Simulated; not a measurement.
# O6V4, PBE: a self-consistent calculation at fixed positions

Program: an electronic-structure code (development build), plane waves with its own PAW datasets. The cell is strained, with displaced atoms. It was generated, and needn't be a real material.

## Input

Lengths are in Å, energies in eV and positions fractional. Keys for the starting density, mixing and convergence are left out.

```yaml
crystal:
  lattice:
    - [3.286512, 2.450467, 2.651791]
    - [3.271247, -2.449851, 2.669561]
    - [4.014769, 2.472035, -2.76444]
  atoms:
    - { symbol: O, position: [0.830501, 0.907563, 0.741145] }
    - { symbol: O, position: [0.169569, 0.087581, 0.240062] }
    - { symbol: O, position: [0.503674, 0.559353, 0.775427] }
    - { symbol: O, position: [0.186741, 0.240405, 0.751522] }
    - { symbol: O, position: [0.508957, 0.43795, 0.206526] }
    - { symbol: O, position: [0.762508, 0.752051, 0.311072] }
    - { symbol: V, position: [0.293241, 0.355304, 0.028494], spin: 2.0 }
    - { symbol: V, position: [0.709805, 0.167077, 0.442334], spin: 2.0 }
    - { symbol: V, position: [0.735959, 0.612636, 0.970059], spin: 2.0 }
    - { symbol: V, position: [0.326709, 0.789866, 0.504072], spin: 2.0 }
kpoints:
  mp_grid: { grid: [5, 5, 4], shift: [0.0, 0.5, 0.0] }
magnetization:
  spin_polarized: true
scf:
  occupations: { method: methfessel_paxton, width: 0.0105 }
hamiltonian:
  pseudopotentials: { kind: paw }
  xc: pbe
total_charge: -2
basis:
  ecutwfc: 420
```

## Result

- Free energy: -15032.1494 eV per cell, -1503.2149 eV per atom (its zero depends on the PAW datasets)
- Energy extrapolated to zero smearing: -15032.1494 eV per cell
- Valence electrons: 90
- k-points at the start of the run: 51
- Spin: collinear
- Total spin moment of the cell: about 0.1 μB

Electrons near each atom are the smooth valence density's integral over a sphere (radii in Å: O 0.95, V 1.40). The spheres may overlap, only waves up to 11 Å⁻¹ are summed, and the values aren't ionic charges. The spin moments are the program's own, from other spheres that don't overlap.

| Atom | Electrons | Spin moment, μB |
|---|---|---|
| O 1 | 5.82 | -0.03 |
| O 2 | 5.87 | 0.01 |
| O 3 | 5.84 | 0.01 |
| O 4 | 5.88 | -0.01 |
| O 5 | 5.99 | -0.02 |
| O 6 | 5.90 | -0.01 |
| V 7 | 13.62 | 1.18 |
| V 8 | 13.24 | 1.19 |
| V 9 | 13.91 | -1.12 |
| V 10 | 13.68 | -1.11 |

Long-wave Fourier components of the smooth valence density, as its integral over the cell times exp(-iG·r), in electrons:

| h k l | d, Å | Re | Im |
|---|---|---|---|
| 0 0 1 | 4.665 | 0.70 | -2.79 |
| 1 0 1 | 4.062 | 1.96 | 0.26 |
| 1 1 0 | 4.050 | 2.05 | -1.93 |
| 0 1 0 | 4.043 | -6.82 | -0.30 |
| 0 1 -1 | 3.644 | -16.5 | -3.35 |
| 1 0 0 | 3.618 | -12.8 | 1.87 |
| 1 1 1 | 3.604 | -19.0 | -2.81 |
| 1 0 2 | 2.704 | -19.5 | -0.49 |
| 1 1 -1 | 2.703 | -17.9 | 1.36 |
| 0 1 1 | 2.683 | -21.6 | -5.88 |
| 1 -1 1 | 2.450 | 18.9 | -3.64 |
| 2 1 1 | 2.441 | 14.2 | -1.07 |
| 1 2 0 | 2.441 | 14.4 | 3.04 |
| 0 1 -2 | 2.348 | -1.99 | 0.37 |

This state isn't known to be the ground state.
